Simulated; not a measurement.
# MoO6CoSr2, PBE: a self-consistent calculation at fixed positions

Program: an electronic-structure code (development build), plane waves with its own PAW datasets. The cell is strained, with displaced atoms. It was generated, and needn't be a real material.

## Input

Lengths are in Å, energies in eV and positions fractional. Keys for the starting density, mixing and convergence are left out.

```yaml
crystal:
  lattice:
    - [-0.01537, 4.021133, 3.999718]
    - [4.011491, -0.016216, 4.000564]
    - [4.021711, 4.032199, -0.026436]
  atoms:
    - { symbol: Mo, position: [0.982112, 0.017888, 0.010138] }
    - { symbol: O, position: [0.70971, 0.251926, 0.24216] }
    - { symbol: O, position: [0.260577, 0.754674, 0.237602] }
    - { symbol: O, position: [0.234936, 0.79071, 0.757493] }
    - { symbol: O, position: [0.789648, 0.221262, 0.727207] }
    - { symbol: O, position: [0.256244, 0.240227, 0.780046] }
    - { symbol: O, position: [0.734758, 0.780167, 0.262657] }
    - { symbol: Co, position: [0.459844, 0.538788, 0.505289] }
    - { symbol: Sr, position: [0.215565, 0.276167, 0.270739] }
    - { symbol: Sr, position: [0.780404, 0.736337, 0.729564] }
kpoints:
  mp_grid: { grid: [4, 4, 4], shift: [0.5, 0.0, 0.0] }
magnetization:
  spin_polarized: false
scf:
  occupations: { method: fermi_dirac, width: 0.0388 }
  lower_state_search: "off"
hamiltonian:
  pseudopotentials: { kind: paw }
  xc: pbe
basis:
  ecutwfc: 420
```

## Result

- Free energy: -20580.9983 eV per cell, -2058.0998 eV per atom (its zero depends on the PAW datasets)
- Energy extrapolated to zero smearing: -20580.9800 eV per cell
- Valence electrons: 87
- k-points at the start of the run: 32
- Spin: not polarised

Electrons near each atom are the smooth valence density's integral over a sphere (radii in Å: Mo 1.40, O 0.95, Co 1.39, Sr 1.40). The spheres may overlap, only waves up to 11 Å⁻¹ are summed, and the values aren't ionic charges.

| Atom | Electrons |
|---|---|
| Mo 1 | 13.47 |
| O 2 | 5.68 |
| O 3 | 5.67 |
| O 4 | 5.69 |
| O 5 | 5.66 |
| O 6 | 5.66 |
| O 7 | 5.68 |
| Co 8 | 16.78 |
| Sr 9 | 7.99 |
| Sr 10 | 8.02 |

Long-wave Fourier components of the smooth valence density, as the integral over the cell of the density times exp(-iG·r), in electrons:

| h k l | d, Å | Re | Im |
|---|---|---|---|
| 0 0 1 | 4.665 | -5.31 | -0.27 |
| 0 1 0 | 4.649 | -1.83 | 2.27 |
| 1 0 0 | 4.648 | -1.71 | -2.82 |
| 1 1 1 | 4.624 | -1.42 | -0.20 |
| 1 0 1 | 4.035 | 20.9 | 4.57 |
| 0 1 1 | 4.024 | 21.1 | -3.82 |
| 1 1 0 | 4.013 | 21.4 | 0.38 |
| 0 1 -1 | 2.855 | 19.1 | -4.71 |
| 1 -1 0 | 2.851 | 17.7 | 7.97 |
| 1 0 -1 | 2.851 | 18.0 | -0.40 |
| 1 1 2 | 2.847 | 19.1 | -6.02 |
| 2 1 1 | 2.836 | 18.2 | 7.08 |
| 1 2 1 | 2.833 | 19.2 | -1.38 |
| 1 0 2 | 2.436 | -2.28 | -2.24 |

This state isn't known to be the ground state. Spin polarisation was switched off, and a magnetic state may lie much lower.
